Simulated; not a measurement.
# BaHSiGaRbTiO3, a composed functional: a self-consistent calculation at fixed positions

Program: an electronic-structure code (development build), plane waves with its own PAW datasets. The cell is a stack of two films. It was generated, and needn't be a real material.

## Input

Lengths are in Å, energies in eV and positions fractional. Keys for the starting density, mixing and convergence are left out.

```yaml
crystal:
  lattice:
    - [4.159477, -6.2e-05, -0.066326]
    - [-7.1e-05, 4.666417, 0.151786]
    - [-0.132369, 0.262567, 8.307486]
  atoms:
    - { symbol: Ba, position: [0.85716, 0.535929, 0.260416] }
    - { symbol: H, position: [0.383173, 0.665094, 0.431389] }
    - { symbol: Si, position: [0.377937, 0.078167, 0.093107] }
    - { symbol: Ga, position: [0.376101, 0.00507, 0.43301] }
    - { symbol: Rb, position: [0.489385, 0.196046, 0.669547] }
    - { symbol: Ti, position: [0.980605, 0.672343, 0.873196] }
    - { symbol: O, position: [0.984536, 0.25386, 0.877904] }
    - { symbol: O, position: [0.978115, 0.72464, 0.65848] }
    - { symbol: O, position: [0.483042, 0.709779, 0.868774] }
kpoints:
  mp_grid: { grid: [4, 4, 2], shift: [0.0, 0.0, 0.0] }
magnetization:
  spin_polarized: false
scf:
  occupations: { method: fermi_dirac, width: 0.0524 }
  lower_state_search: "off"
hamiltonian:
  pseudopotentials: { kind: paw }
  xc: { exchange: { rpw86: 0.25, pbe: 0.75 }, correlation: lyp }
basis:
  ecutwfc: 420
```

## Result

- Free energy: -17895.3569 eV per cell, -1988.3730 eV per atom (its zero depends on the PAW datasets)
- Energy extrapolated to zero smearing: -17895.3413 eV per cell
- Valence electrons: 67
- k-points at the start of the run: 20
- Spin: not polarised

Electrons near each atom are the smooth valence density's integral over a sphere (radii in Å: Ba 1.40, H 0.66, Si 1.40, Ga 1.40, Rb 1.40, Ti 1.40, O 0.95). The spheres may overlap, only waves up to 11 Å⁻¹ are summed, and the values aren't ionic charges.

| Atom | Electrons |
|---|---|
| Ba 1 | 7.39 |
| H 2 | 0.73 |
| Si 3 | 2.84 |
| Ga 4 | 12.26 |
| Rb 5 | 7.65 |
| Ti 6 | 11.52 |
| O 7 | 5.56 |
| O 8 | 5.61 |
| O 9 | 5.59 |

Long-wave Fourier components of the smooth valence density, as its integral over the cell times exp(-iG·r), in electrons:

| h k l | d, Å | Re | Im |
|---|---|---|---|
| 0 0 1 | 8.291 | -0.94 | 12.4 |
| 0 1 0 | 4.659 | 1.96 | 8.16 |
| 0 1 1 | 4.178 | -16.2 | 0.71 |
| 1 0 0 | 4.158 | 1.97 | -3.77 |
| 0 0 2 | 4.146 | -2.86 | 16.9 |
| 0 1 -1 | 3.955 | -7.06 | 6.66 |
| 1 0 -1 | 3.765 | 12.7 | -0.01 |
| 1 0 1 | 3.670 | 10.5 | 12.5 |
| 0 1 2 | 3.201 | 3.01 | -1.41 |
| 1 1 0 | 3.105 | -15.1 | -3.37 |
| 1 -1 0 | 3.100 | -12.2 | -16.8 |
| 0 1 -2 | 3.003 | 15.2 | -1.20 |
| 1 0 -2 | 2.984 | -9.97 | -9.69 |
| 1 -1 -1 | 2.969 | 4.78 | 9.18 |

This state isn't known to be the ground state.
